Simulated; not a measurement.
# Zr2Au, PBE: a self-consistent calculation at fixed positions

Program: an electronic-structure code (development build), plane waves with its own PAW datasets. The cell is a known structure type with other elements put in, at an estimated volume. It was generated, and needn't be a real material.

## Input

Lengths are in Å, energies in eV and positions fractional. Keys for the starting density, mixing and convergence are left out.

```yaml
crystal:
  lattice:
    - [0.0, 3.108344, 0.0]
    - [3.108344, 0.0, 0.0]
    - [1.554172, 1.554172, -5.582733]
  atoms:
    - { symbol: Zr, position: [0.34, 0.34, 0.32] }
    - { symbol: Zr, position: [0.66, 0.66, 0.68] }
    - { symbol: Au, position: [0.0, 0.0, 0.0] }
kpoints:
  mp_grid: { grid: [6, 6, 3], shift: [0.0, 0.0, 0.5] }
magnetization:
  spin_polarized: false
scf:
  occupations: { method: cold, width: 0.2771 }
  lower_state_search: "off"
hamiltonian:
  pseudopotentials: { kind: paw }
  xc: pbe
basis:
  ecutwfc: 420
```

## Result

- Free energy: -21517.4988 eV per cell, -7172.4996 eV per atom (its zero depends on the PAW datasets)
- Energy extrapolated to zero smearing: -21517.4962 eV per cell
- Valence electrons: 43
- k-points at the start of the run: 34
- Spin: not polarised

Electrons near each atom are the smooth valence density's integral over a sphere (radii in Å: Zr 1.40, Au 1.40). The spheres may overlap, only waves up to 11 Å⁻¹ are summed, and the values aren't ionic charges.

| Atom | Electrons |
|---|---|
| Zr 1 | 10.31 |
| Zr 2 | 10.31 |
| Au 3 | 18.20 |

Long-wave Fourier components of the smooth valence density, as its integral over the cell times exp(-iG·r), in electrons:

| h k l | d, Å | Re | Im |
|---|---|---|---|
| 0 0 1 | 5.583 | 8.12 | 0.00 |
| 0 1 0 | 2.994 | 5.36 | 0.00 |
| 0 1 1 | 2.994 | 5.36 | 0.00 |
| 1 0 0 | 2.994 | 5.36 | 0.00 |
| 1 0 1 | 2.994 | 5.36 | 0.00 |
| 0 0 2 | 2.791 | 4.09 | 0.00 |
| 0 1 2 | 2.386 | 17.7 | 0.00 |
| 0 1 -1 | 2.386 | 17.7 | 0.00 |
| 1 0 2 | 2.386 | 17.7 | 0.00 |
| 1 0 -1 | 2.386 | 17.7 | 0.00 |
| 1 1 1 | 2.198 | 15.7 | 0.00 |
| 1 -1 0 | 2.198 | 15.7 | 0.00 |
| 1 1 0 | 2.045 | 4.52 | 0.00 |
| 1 1 2 | 2.045 | 4.51 | 0.00 |

This state isn't known to be the ground state.
